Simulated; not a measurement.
# Ir2Nb2, PBE: a self-consistent calculation at fixed positions

Program: an electronic-structure code (development build), plane waves with its own PAW datasets. The cell is a known structure type with other elements put in, then strained and with its atoms displaced. It was generated, and needn't be a real material.

## Input

Lengths are in Å, energies in eV and positions fractional. Keys for the starting density, mixing and convergence are left out.

```yaml
crystal:
  lattice:
    - [4.244643, 0.05733, 0.060176]
    - [0.05733, 4.106329, 0.04909]
    - [0.05609, 0.045756, 3.848007]
  atoms:
    - { symbol: Ir, position: [0.500218, 0.501577, 0.986005] }
    - { symbol: Ir, position: [0.02046, 0.994029, 0.006879] }
    - { symbol: Nb, position: [0.00844, 0.514346, 0.510728] }
    - { symbol: Nb, position: [0.508678, 0.992245, 0.507698] }
kpoints:
  mp_grid: { grid: [4, 5, 5], shift: [0.5, 0.0, 0.5] }
magnetization:
  spin_polarized: false
scf:
  occupations: { method: fermi_dirac }
  lower_state_search: "off"
hamiltonian:
  pseudopotentials: { kind: paw }
  xc: pbe
basis:
  ecutwfc: 420
```

## Result

- Free energy: -32977.0867 eV per cell, -8244.2717 eV per atom (its zero depends on the PAW datasets)
- Energy extrapolated to zero smearing: -32977.0211 eV per cell
- Valence electrons: 60
- k-points at the start of the run: 50
- Spin: not polarised

Electrons near each atom are the smooth valence density's integral over a sphere (radii in Å: Ir 1.40, Nb 1.40). The spheres may overlap, only waves up to 11 Å⁻¹ are summed, and the values aren't ionic charges.

| Atom | Electrons |
|---|---|
| Ir 1 | 16.03 |
| Ir 2 | 16.03 |
| Nb 3 | 11.41 |
| Nb 4 | 11.41 |

Long-wave Fourier components of the smooth valence density, as its integral over the cell times exp(-iG·r), in electrons:

| h k l | d, Å | Re | Im |
|---|---|---|---|
| 1 0 0 | 4.242 | -0.10 | -1.62 |
| 0 1 0 | 4.104 | 0.02 | 1.86 |
| 0 0 1 | 3.846 | 7.14 | 1.55 |
| 1 1 0 | 2.990 | 6.41 | -0.01 |
| 1 -1 0 | 2.911 | 6.19 | -1.10 |
| 1 0 1 | 2.890 | -0.09 | -2.37 |
| 0 1 1 | 2.840 | -0.05 | -1.81 |
| 1 0 -1 | 2.810 | 0.01 | -0.07 |
| 0 1 -1 | 2.774 | 0.04 | 0.90 |
| 1 1 1 | 2.404 | 25.1 | -1.77 |
| 1 -1 1 | 2.324 | 23.7 | -1.67 |
| 1 1 -1 | 2.320 | 23.9 | -1.22 |
| 1 -1 -1 | 2.318 | 23.8 | -1.22 |
| 2 0 0 | 2.121 | 20.5 | -2.50 |

This state isn't known to be the ground state.
